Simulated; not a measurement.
# Be9O9, r2SCAN +U: a self-consistent calculation at fixed positions

Program: an electronic-structure code (development build), plane waves with its own PAW datasets. The cell is a slab in vacuum. It was generated, and needn't be a real material.

## Input

Lengths are in Å, energies in eV and positions fractional. Keys for the starting density, mixing and convergence are left out.

```yaml
crystal:
  lattice:
    - [8.11237864, 0.0, 0.0]
    - [-4.05618932, 7.02552598, 0.0]
    - [0.0, 0.0, 12.0]
  atoms:
    - { symbol: Be, position: [0.014554044, 0.007277022, 0.5] }
    - { symbol: Be, position: [0.0, 0.333333333, 0.5] }
    - { symbol: Be, position: [0.0, 0.666666667, 0.5] }
    - { symbol: Be, position: [0.333333333, 0.0, 0.5] }
    - { symbol: Be, position: [0.333333333, 0.333333333, 0.5] }
    - { symbol: Be, position: [0.333333333, 0.666666667, 0.5] }
    - { symbol: Be, position: [0.659389645, 0.007277022, 0.5] }
    - { symbol: Be, position: [0.666666667, 0.333333333, 0.5] }
    - { symbol: Be, position: [0.659389645, 0.652112623, 0.5] }
    - { symbol: O, position: [0.111111111, 0.222222222, 0.5] }
    - { symbol: O, position: [0.111111111, 0.555555556, 0.5] }
    - { symbol: O, position: [0.111111111, 0.888888889, 0.5] }
    - { symbol: O, position: [0.444444444, 0.222222222, 0.5] }
    - { symbol: O, position: [0.444444444, 0.555555556, 0.5] }
    - { symbol: O, position: [0.444444444, 0.888888889, 0.5] }
    - { symbol: O, position: [0.777777778, 0.222222222, 0.5] }
    - { symbol: O, position: [0.777777778, 0.555555556, 0.5] }
    - { symbol: O, position: [0.777777778, 0.888888889, 0.5], spin: 1.0 }
kpoints:
  mp_grid: { grid: [3, 3, 1], shift: [0.0, 0.0, 0.0] }
magnetization:
  spin_polarized: true
scf:
  occupations: { method: gaussian, width: 0.0764 }
hamiltonian:
  pseudopotentials: { kind: paw }
  xc: r2scan
  hubbard:
    projectors: all-electron-ortho-atomic
    sites: [{ species: O, l: p, u_eff: 7.72 }]
basis:
  ecutwfc: 500
total_charge: 1
```

## Result

- Free energy: -5966.4796 eV per cell, -331.4711 eV per atom (its zero depends on the PAW datasets)
- Energy extrapolated to zero smearing: -5966.4796 eV per cell
- Valence electrons: 71
- k-points at the start of the run: 5 (the crystal's symmetry wasn't imposed)
- Spin: collinear
- Total spin moment of the cell: about 1.0 μB

Electrons near each atom are the smooth valence density's integral over a sphere (radii in Å: Be 1.31, O 0.95). The spheres may overlap, only waves up to 11 Å⁻¹ are summed, and the values aren't ionic charges. The spin moments are the program's own, from other spheres that don't overlap.

| Atom | Electrons | Spin moment, μB |
|---|---|---|
| Be 1 | 4.45 | 0.00 |
| Be 2 | 4.41 | 0.00 |
| Be 3 | 4.41 | 0.00 |
| Be 4 | 4.41 | 0.00 |
| Be 5 | 4.41 | 0.00 |
| Be 6 | 4.41 | 0.00 |
| Be 7 | 4.45 | 0.00 |
| Be 8 | 4.41 | 0.00 |
| Be 9 | 4.45 | 0.00 |
| O 10 | 6.02 | 0.00 |
| O 11 | 6.00 | 0.00 |
| O 12 | 6.02 | 0.00 |
| O 13 | 6.01 | 0.00 |
| O 14 | 6.02 | 0.00 |
| O 15 | 6.02 | 0.00 |
| O 16 | 6.02 | 0.00 |
| O 17 | 6.02 | 0.00 |
| O 18 | 5.60 | 0.70 |

Long-wave Fourier components of the smooth valence density, as its integral over the cell times exp(-iG·r), in electrons:

| h k l | d, Å | Re | Im |
|---|---|---|---|
| 0 0 1 | 12.000 | -69.0 | 0.00 |
| 1 0 0 | 7.026 | -0.18 | -0.66 |
| 1 -1 0 | 7.026 | -0.48 | -0.49 |
| 0 1 0 | 7.026 | -0.48 | -0.49 |
| 1 0 1 | 6.063 | 0.17 | 0.61 |
| 1 0 -1 | 6.063 | 0.17 | 0.61 |
| 1 -1 1 | 6.063 | 0.44 | 0.45 |
| 1 -1 -1 | 6.063 | 0.44 | 0.45 |
| 0 1 1 | 6.063 | 0.44 | 0.45 |
| 0 1 -1 | 6.063 | 0.44 | 0.45 |
| 0 0 2 | 6.000 | 63.4 | 0.00 |
| 1 0 2 | 4.563 | -0.14 | -0.46 |
| 1 0 -2 | 4.563 | -0.14 | -0.46 |
| 1 -1 2 | 4.563 | -0.33 | -0.35 |

This state isn't known to be the ground state.
